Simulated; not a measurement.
# Cd4As6I2, a composed functional: a self-consistent calculation at fixed positions

Program: an electronic-structure code (development build), plane waves with its own PAW datasets. The cell is a crystal's, with a point defect. It was generated, and needn't be a real material.

## Input

Lengths are in Å, energies in eV and positions fractional. Keys for the starting density, mixing and convergence are left out.

```yaml
crystal:
  lattice:
    - [4.156205, 4.627335, -0.03139]
    - [4.384278, -4.82788, -0.05091]
    - [1.564043, -0.050837, -7.784024]
  atoms:
    - { symbol: Cd, position: [0.390972, 0.097344, 0.710392] }
    - { symbol: Cd, position: [0.896, 0.599782, 0.798391] }
    - { symbol: Cd, position: [0.614136, 0.89339, 0.291827] }
    - { symbol: As, position: [0.104077, 0.394532, 0.197244] }
    - { symbol: As, position: [0.169698, 0.083732, 0.031023] }
    - { symbol: As, position: [0.906616, 0.838095, 0.47574] }
    - { symbol: As, position: [0.83165, 0.929206, 0.973523] }
    - { symbol: As, position: [0.070546, 0.164966, 0.544563] }
    - { symbol: Cd, position: [0.796676, 0.199712, 0.762064] }
    - { symbol: As, position: [0.208676, 0.79244, 0.245238] }
    - { symbol: I, position: [0.387329, 0.634348, 0.74841] }
    - { symbol: I, position: [0.631148, 0.38492, 0.243778] }
kpoints:
  mp_grid: { grid: [3, 3, 3], shift: [0.0, 0.5, 0.0] }
magnetization:
  spin_polarized: false
scf:
  occupations: { method: fermi_dirac }
  lower_state_search: "off"
hamiltonian:
  pseudopotentials: { kind: paw }
  xc:
    exchange: { pbe: { weight: 1.0, kappa: 0.729, mu: 0.2365 } }
    correlation: lyp
basis:
  ecutwfc: 420
```

## Result

- Free energy: -77271.6474 eV per cell, -6439.3040 eV per atom (its zero depends on the PAW datasets)
- Energy extrapolated to zero smearing: -77271.5474 eV per cell
- Valence electrons: 204
- k-points at the start of the run: 14
- Spin: not polarised

Electrons near each atom are the smooth valence density's integral over a sphere (radii in Å: Cd 1.40, As 1.40, I 1.40). The spheres may overlap, only waves up to 11 Å⁻¹ are summed, and the values aren't ionic charges.

| Atom | Electrons |
|---|---|
| Cd 1 | 18.81 |
| Cd 2 | 18.74 |
| Cd 3 | 18.82 |
| As 4 | 13.74 |
| As 5 | 14.17 |
| As 6 | 14.12 |
| As 7 | 14.32 |
| As 8 | 14.19 |
| Cd 9 | 19.20 |
| As 10 | 14.08 |
| I 11 | 15.11 |
| I 12 | 15.06 |

Long-wave Fourier components of the smooth valence density, as its integral over the cell times exp(-iG·r), in electrons:

| h k l | d, Å | Re | Im |
|---|---|---|---|
| 0 0 1 | 7.769 | 3.22 | 10.7 |
| 0 1 0 | 6.404 | 29.6 | -0.79 |
| 1 0 0 | 6.119 | 21.1 | 10.3 |
| 0 1 1 | 5.383 | 9.58 | -1.73 |
| 1 0 1 | 5.198 | -2.00 | 5.04 |
| 1 -1 0 | 4.724 | 3.22 | 2.20 |
| 0 1 -1 | 4.593 | -18.7 | -2.58 |
| 1 0 -1 | 4.493 | 11.3 | -4.73 |
| 1 1 0 | 4.175 | -5.31 | -3.59 |
| 1 -1 -1 | 4.042 | -12.5 | 3.04 |
| 1 1 1 | 4.041 | 4.15 | 0.21 |
| 1 -1 1 | 4.030 | 7.83 | -6.92 |
| 0 0 2 | 3.884 | -57.4 | -0.65 |
| 0 1 2 | 3.586 | 6.44 | -1.46 |

This state isn't known to be the ground state.
